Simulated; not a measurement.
# Ir7Mo6, a composed functional: a self-consistent calculation at fixed positions

Program: an electronic-structure code (development build), plane waves with its own PAW datasets. The cell is a slab in vacuum. It was generated, and needn't be a real material.

## Input

Lengths are in Å, energies in eV and positions fractional. Keys for the starting density, mixing and convergence are left out.

```yaml
crystal:
  lattice:
    - [5.036011, 0.0, 0.0]
    - [-0.021298, 9.455173, 0.0]
    - [0.0, 0.0, 19.74109671]
  atoms:
    - { symbol: Ir, position: [0.759956, 0.32358, 0.53891224] }
    - { symbol: Ir, position: [0.511455, 0.256278, 0.43143185] }
    - { symbol: Ir, position: [0.987445, 0.259861, 0.43057385] }
    - { symbol: Ir, position: [0.999553, 0.877943, 0.56942615] }
    - { symbol: Ir, position: [0.739666, 0.814617, 0.46370324] }
    - { symbol: Ir, position: [0.503826, 0.886463, 0.56863981] }
    - { symbol: Mo, position: [0.747365, 0.620622, 0.56907792] }
    - { symbol: Mo, position: [0.768306, 0.514601, 0.43448795] }
    - { symbol: Ir, position: [0.743826, 0.07147, 0.49852286] }
    - { symbol: Mo, position: [0.249536, 0.704693, 0.48256599] }
    - { symbol: Mo, position: [0.256114, 0.431745, 0.52177491] }
    - { symbol: Mo, position: [0.249974, 0.979837, 0.43671372] }
    - { symbol: Mo, position: [0.251443, 0.15348, 0.55882595] }
kpoints:
  mp_grid: { grid: [4, 2, 1], shift: [0.0, 0.0, 0.0] }
magnetization:
  spin_polarized: false
scf:
  occupations: { method: fermi_dirac }
  lower_state_search: "off"
hamiltonian:
  pseudopotentials: { kind: paw }
  xc: { exchange: r2scan, correlation: pbe }
efield:
  axis: 3
  dipole_correction: true
  amplitude: -0.24
basis:
  ecutwfc: 500
```

## Result

- Free energy: -113408.4103 eV per cell, -8723.7239 eV per atom (its zero depends on the PAW datasets)
- Energy extrapolated to zero smearing: -113408.0943 eV per cell
- Valence electrons: 203
- k-points at the start of the run: 6
- Spin: not polarised

Electrons near each atom are the smooth valence density's integral over a sphere (radii in Å: Ir 1.40, Mo 1.40). The spheres may overlap, only waves up to 11 Å⁻¹ are summed, and the values aren't ionic charges.

| Atom | Electrons |
|---|---|
| Ir 1 | 16.15 |
| Ir 2 | 16.22 |
| Ir 3 | 16.23 |
| Ir 4 | 16.15 |
| Ir 5 | 16.15 |
| Ir 6 | 16.21 |
| Mo 7 | 12.30 |
| Mo 8 | 12.34 |
| Ir 9 | 16.37 |
| Mo 10 | 12.49 |
| Mo 11 | 12.47 |
| Mo 12 | 12.29 |
| Mo 13 | 12.34 |

Long-wave Fourier components of the smooth valence density, as its integral over the cell times exp(-iG·r), in electrons:

| h k l | d, Å | Re | Im |
|---|---|---|---|
| 0 0 1 | 19.741 | -188 | 0.52 |
| 0 0 2 | 9.870 | 148 | -0.85 |
| 0 1 0 | 9.455 | 18.0 | -8.78 |
| 0 1 1 | 8.527 | -28.7 | 13.0 |
| 0 1 -1 | 8.527 | -4.08 | 3.06 |
| 0 1 2 | 6.828 | 32.2 | -14.1 |
| 0 1 -2 | 6.828 | -8.10 | 2.15 |
| 0 0 3 | 6.580 | -94.0 | 0.95 |
| 0 1 3 | 5.401 | -26.9 | 11.6 |
| 0 1 -3 | 5.401 | 14.5 | -5.26 |
| 1 0 0 | 5.036 | 0.02 | 21.9 |
| 0 0 4 | 4.935 | 38.9 | -0.86 |
| 1 0 1 | 4.880 | 0.51 | -20.7 |
| 1 0 -1 | 4.880 | -0.27 | -20.2 |

This state isn't known to be the ground state.
